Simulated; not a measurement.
# HBr6K2, PBE: a self-consistent calculation at fixed positions

Program: an electronic-structure code (development build), plane waves with its own PAW datasets. The cell is a known structure type with other elements put in, at an estimated volume. It was generated, and needn't be a real material.

## Input

Lengths are in Å, energies in eV and positions fractional. Keys for the starting density, mixing and convergence are left out.

```yaml
crystal:
  lattice:
    - [0.0, 5.200319, 5.200319]
    - [5.200319, 0.0, 5.200319]
    - [5.200319, 5.200319, 0.0]
  atoms:
    - { symbol: H, position: [0.0, 0.0, 0.0] }
    - { symbol: Br, position: [0.761, 0.239, 0.239] }
    - { symbol: Br, position: [0.239, 0.761, 0.239] }
    - { symbol: Br, position: [0.239, 0.761, 0.761] }
    - { symbol: Br, position: [0.761, 0.239, 0.761] }
    - { symbol: Br, position: [0.239, 0.239, 0.761] }
    - { symbol: Br, position: [0.761, 0.761, 0.239] }
    - { symbol: K, position: [0.25, 0.25, 0.25] }
    - { symbol: K, position: [0.75, 0.75, 0.75] }
kpoints:
  mp_grid: { grid: [3, 3, 3], shift: [0.0, 0.0, 0.0] }
magnetization:
  spin_polarized: false
scf:
  occupations: { method: fermi_dirac, width: 0.0827 }
  lower_state_search: "off"
hamiltonian:
  pseudopotentials: { kind: paw }
  xc: pbe
basis:
  ecutwfc: 420
```

## Result

- Free energy: -19793.8773 eV per cell, -2199.3197 eV per atom (its zero depends on the PAW datasets)
- Energy extrapolated to zero smearing: -19793.7010 eV per cell
- Valence electrons: 61
- k-points at the start of the run: 4
- Spin: not polarised

Electrons near each atom are the smooth valence density's integral over a sphere (radii in Å: H 0.66, Br 1.40, K 1.40). The spheres may overlap, only waves up to 11 Å⁻¹ are summed, and the values aren't ionic charges.

| Atom | Electrons |
|---|---|
| H 1 | 0.35 |
| Br 2 | 5.87 |
| Br 3 | 5.87 |
| Br 4 | 5.87 |
| Br 5 | 5.87 |
| Br 6 | 5.87 |
| Br 7 | 5.87 |
| K 8 | 7.78 |
| K 9 | 7.78 |

Long-wave Fourier components of the smooth valence density, as its integral over the cell times exp(-iG·r), in electrons:

| h k l | d, Å | Re | Im |
|---|---|---|---|
| 0 0 1 | 6.005 | 3.11 | 0.00 |
| 0 1 0 | 6.005 | 3.11 | 0.00 |
| 1 0 0 | 6.005 | 3.11 | 0.00 |
| 1 1 1 | 6.005 | 3.11 | 0.00 |
| 0 1 1 | 5.200 | -2.72 | 0.00 |
| 1 0 1 | 5.200 | -2.72 | 0.00 |
| 1 1 0 | 5.200 | -2.72 | 0.00 |
| 0 1 -1 | 3.677 | 4.71 | 0.00 |
| 1 0 -1 | 3.677 | 4.71 | 0.00 |
| 1 1 2 | 3.677 | 4.71 | 0.00 |
| 1 2 1 | 3.677 | 4.71 | 0.00 |
| 1 -1 0 | 3.677 | 4.71 | 0.00 |
| 2 1 1 | 3.677 | 4.71 | 0.00 |
| 0 1 2 | 3.136 | 0.08 | 0.00 |

This state isn't known to be the ground state.
